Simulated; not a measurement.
# Cs2Cr2Cl6, PBE +U: a self-consistent calculation at fixed positions

Program: an electronic-structure code (development build), plane waves with its own PAW datasets. The cell is strained, with displaced atoms. It was generated, and needn't be a real material.

## Input

Lengths are in Å, energies in eV and positions fractional. Keys for the starting density, mixing and convergence are left out.

```yaml
crystal:
  lattice:
    - [3.567838, 6.177598, -4.5e-05]
    - [-3.568286, 6.177857, -0.001428]
    - [0.001187, -0.000729, 6.121088]
  symmetry: { detect: false, time_reversal: true }
  atoms:
    - { symbol: Cs, position: [0.336489, 0.330841, 0.74224] }
    - { symbol: Cs, position: [0.673168, 0.673556, 0.272371] }
    - { symbol: Cr, position: [0.027681, 0.96865, 0.97126], spin: 3.0 }
    - { symbol: Cr, position: [0.029079, 0.005546, 0.489461], spin: 3.0 }
    - { symbol: Cl, position: [0.160576, 0.706281, 0.274942] }
    - { symbol: Cl, position: [0.313034, 0.849809, 0.757873] }
    - { symbol: Cl, position: [0.115154, 0.170309, 0.276274] }
    - { symbol: Cl, position: [0.832072, 0.328605, 0.800662] }
    - { symbol: Cl, position: [0.704143, 0.141504, 0.229795] }
    - { symbol: Cl, position: [0.844989, 0.86272, 0.797141] }
kpoints:
  mp_grid: { grid: [3, 3, 3], shift: [0.0, 0.0, 0.5] }
magnetization:
  spin_polarized: true
scf:
  occupations: { method: fermi_dirac }
  lower_state_search: standard
hamiltonian:
  pseudopotentials: { kind: paw }
  xc: pbe
  hubbard:
    projectors: all-electron-ortho-atomic
    sites: [{ species: Cr, l: d, u_eff: 6.75 }]
basis:
  ecutwfc: 420
```

## Result

- Free energy: -24581.1089 eV per cell, -2458.1109 eV per atom (its zero depends on the PAW datasets)
- Energy extrapolated to zero smearing: -24581.1089 eV per cell
- Valence electrons: 88
- k-points at the start of the run: 14
- Spin: collinear
- Total spin moment of the cell: about 0.0 μB

Electrons near each atom are the smooth valence density's integral over a sphere (radii in Å: Cs 1.40, Cr 1.40, Cl 1.28). The spheres may overlap, only waves up to 11 Å⁻¹ are summed, and the values aren't ionic charges. The spin moments are the program's own, from other spheres that don't overlap.

| Atom | Electrons | Spin moment, μB |
|---|---|---|
| Cs 1 | 6.69 | 0.00 |
| Cs 2 | 6.69 | 0.00 |
| Cr 3 | 13.54 | 3.14 |
| Cr 4 | 13.46 | -3.11 |
| Cl 5 | 6.37 | 0.01 |
| Cl 6 | 6.39 | -0.01 |
| Cl 7 | 6.46 | 0.00 |
| Cl 8 | 6.28 | 0.03 |
| Cl 9 | 6.28 | -0.02 |
| Cl 10 | 6.40 | 0.01 |

Long-wave Fourier components of the smooth valence density, as its integral over the cell times exp(-iG·r), in electrons:

| h k l | d, Å | Re | Im |
|---|---|---|---|
| 0 1 0 | 6.180 | 27.8 | 1.99 |
| 1 0 0 | 6.179 | 27.9 | -2.71 |
| 1 1 0 | 6.178 | 28.3 | -2.91 |
| 0 0 1 | 6.121 | 1.37 | 1.08 |
| 0 1 -1 | 4.350 | -0.86 | 0.87 |
| 1 0 1 | 4.349 | 3.37 | 3.20 |
| 1 1 -1 | 4.349 | 3.17 | 3.23 |
| 1 0 -1 | 4.348 | -2.12 | 4.81 |
| 0 1 1 | 4.348 | 2.20 | 2.17 |
| 1 1 1 | 4.348 | -0.64 | 4.13 |
| 1 -1 0 | 3.568 | 19.3 | -3.96 |
| 1 2 0 | 3.567 | 20.2 | 1.56 |
| 2 1 0 | 3.567 | 20.2 | -7.19 |
| 0 2 0 | 3.090 | 5.12 | 4.67 |

This state isn't known to be the ground state.
